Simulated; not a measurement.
# BrLuO4Bi2, HSE06: a self-consistent calculation at fixed positions

Program: an electronic-structure code (development build), plane waves with its own PAW datasets. The cell is a known structure type with other elements put in, then strained and with its atoms displaced. It was generated, and needn't be a real material.

## Input

Lengths are in Å, energies in eV and positions fractional. Keys for the starting density, mixing and convergence are left out.

```yaml
crystal:
  lattice:
    - [3.842252, -0.000563, 0.000652]
    - [-0.000563, 3.852805, 0.013695]
    - [0.001509, 0.031723, 8.938984]
  atoms:
    - { symbol: Br, position: [0.983898, 0.97593, 0.510906] }
    - { symbol: Lu, position: [0.984087, 0.984133, 0.012896] }
    - { symbol: O, position: [0.490263, 0.005711, 0.858893] }
    - { symbol: O, position: [0.994929, 0.491671, 0.868048] }
    - { symbol: O, position: [0.467917, 0.976689, 0.138112] }
    - { symbol: O, position: [0.020737, 0.525898, 0.152379] }
    - { symbol: Bi, position: [0.512031, 0.491748, 0.72255] }
    - { symbol: Bi, position: [0.489427, 0.551556, 0.273261] }
kpoints:
  mp_grid: { grid: [3, 3, 1], shift: [0, 0, 0] }
magnetization:
  spin_polarized: false
scf:
  occupations: { method: fermi_dirac }
hamiltonian:
  pseudopotentials: { kind: paw }
  xc: hse06
basis:
  ecutwfc: 420
```

## Result

The hybrid ran on the mesh above. Its free energy and density were then corrected to a 5×5×2 mesh, by adding the change that a PBE run showed between the two meshes.

- Free energy: -44591.3002 eV per cell, -5573.9125 eV per atom (its zero depends on the PAW datasets)
- Valence electrons: 86
- k-points at the start of the run: 5
- Spin: not polarised

Electrons near each atom are the smooth valence density's integral over a sphere (radii in Å: Br 1.40, Lu 1.40, O 0.95, Bi 1.40). The spheres may overlap, only waves up to 11 Å⁻¹ are summed, and the values aren't ionic charges.

| Atom | Electrons |
|---|---|
| Br 1 | 6.13 |
| Lu 2 | 23.07 |
| O 3 | 5.71 |
| O 4 | 5.70 |
| O 5 | 5.81 |
| O 6 | 5.80 |
| Bi 7 | 12.63 |
| Bi 8 | 12.85 |

Long-wave Fourier components of the smooth valence density, as its integral over the cell times exp(-iG·r), in electrons:

| h k l | d, Å | Re | Im |
|---|---|---|---|
| 0 0 1 | 8.939 | 27.7 | -1.87 |
| 0 0 2 | 4.469 | 0.43 | -4.15 |
| 0 1 0 | 3.853 | 4.56 | 6.26 |
| 1 0 0 | 3.842 | 4.20 | 0.60 |
| 0 1 1 | 3.547 | 23.0 | 0.41 |
| 1 0 1 | 3.530 | 15.5 | -1.37 |
| 1 0 -1 | 3.530 | 20.1 | 2.07 |
| 0 1 -1 | 3.529 | 13.1 | 2.81 |
| 0 0 3 | 2.980 | 5.19 | -1.93 |
| 0 1 2 | 2.929 | 35.0 | -3.06 |
| 1 0 2 | 2.914 | 32.7 | -0.21 |
| 1 0 -2 | 2.913 | 34.1 | 4.76 |
| 0 1 -2 | 2.908 | 32.3 | 2.76 |
| 1 -1 0 | 2.721 | 15.1 | 0.94 |

This state isn't known to be the ground state.
